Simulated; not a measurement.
# Am2I2O2, r2SCAN +U with spin-orbit coupling: a self-consistent calculation at fixed positions

Program: an electronic-structure code (development build), plane waves with its own PAW datasets. The cell is a known structure type with other elements put in, at an estimated volume. It was generated, and needn't be a real material.

## Input

Lengths are in Å, energies in eV and positions fractional. Keys for the starting density, mixing and convergence are left out.

```yaml
crystal:
  lattice:
    - [4.265678, 0.0, 0.0]
    - [0.0, 4.265678, 0.0]
    - [0.0, 0.0, 8.188558]
  atoms:
    - { symbol: Am, position: [0.0, 0.5, 0.1789], spin: 6, spin_axis: [0.17488, 0.84358, 0.50773] }
    - { symbol: Am, position: [0.5, 0.0, 0.8211], spin: 6, spin_axis: [0.17488, 0.84358, 0.50773] }
    - { symbol: I, position: [0.0, 0.5, 0.6183] }
    - { symbol: I, position: [0.5, 0.0, 0.3817] }
    - { symbol: O, position: [0.0, 0.0, 0.0] }
    - { symbol: O, position: [0.5, 0.5, 0.0] }
kpoints:
  mp_grid: { grid: [4, 4, 3], shift: [0.5, 0.5, 0.0] }
magnetization:
  noncollinear: true
  spin_orbit: true
scf:
  occupations: { method: fermi_dirac, width: 0.0494 }
hamiltonian:
  pseudopotentials: { kind: paw_fr }
  xc: r2scan
  hubbard:
    projectors: all-electron-ortho-atomic
    sites: [{ species: Am, l: f, u_eff: 5.16 }]
basis:
  ecutwfc: 500
```

## Result

- Free energy: -47365.1669 eV per cell, -7894.1945 eV per atom (its zero depends on the PAW datasets)
- Energy extrapolated to zero smearing: -47365.1669 eV per cell
- Valence electrons: 80
- k-points at the start of the run: 24
- Spin: spinor wavefunctions
- Total spin moment of the cell: about (2.0, 9.8, 5.9) μB

Electrons near each atom are the smooth valence density's integral over a sphere (radii in Å: Am 1.40, I 1.40, O 0.95). The spheres may overlap, only waves up to 11 Å⁻¹ are summed, and the values aren't ionic charges. The spin moments are the program's own, under a smooth weight round each atom that overlaps its neighbours', so an atom can show some of a neighbour's spin and they needn't add up to the total.

| Atom | Electrons | Spin moment (x, y, z), μB |
|---|---|---|
| Am 1 | 14.02 | 0.90, 4.38, 2.64 |
| Am 2 | 14.02 | 0.90, 4.38, 2.64 |
| I 3 | 15.18 | 0.00, -0.02, -0.01 |
| I 4 | 15.18 | 0.00, -0.02, -0.01 |
| O 5 | 5.59 | 0.00, -0.01, 0.00 |
| O 6 | 5.59 | 0.00, -0.01, 0.00 |

Eigenvalues of the Hubbard occupation matrices (spin and orbital together):

- Am 1 5f: 0.01 0.01 0.01 0.01 0.01 0.01 0.02 0.04 1.00 1.00 1.00 1.00 1.00 1.00
- Am 2 5f: 0.01 0.01 0.01 0.01 0.01 0.01 0.02 0.04 1.00 1.00 1.00 1.00 1.00 1.00

Long-wave Fourier components of the smooth valence density, as the integral over the cell of the density times exp(-iG·r), in electrons:

| h k l | d, Å | Re | Im |
|---|---|---|---|
| 0 0 1 | 8.189 | 1.77 | 0.00 |
| 0 0 2 | 4.094 | -1.22 | 0.00 |
| 0 1 1 | 3.783 | 0.00 | 2.70 |
| 0 1 -1 | 3.783 | 0.00 | -2.73 |
| 1 0 1 | 3.783 | 0.00 | -2.74 |
| 1 0 -1 | 3.783 | 0.00 | 2.75 |
| 1 1 0 | 3.016 | -28.4 | 0.00 |
| 1 -1 0 | 3.016 | -28.4 | 0.00 |
| 0 1 2 | 2.954 | 0.00 | 32.9 |
| 0 1 -2 | 2.954 | 0.00 | -33.0 |
| 1 0 2 | 2.954 | 0.00 | -33.0 |
| 1 0 -2 | 2.954 | 0.00 | 33.0 |
| 1 1 1 | 2.830 | 16.1 | 0.00 |
| 1 1 -1 | 2.830 | 16.0 | 0.00 |

This state isn't known to be the ground state. An open f shell has many self-consistent states, and a run often ends in a higher one.
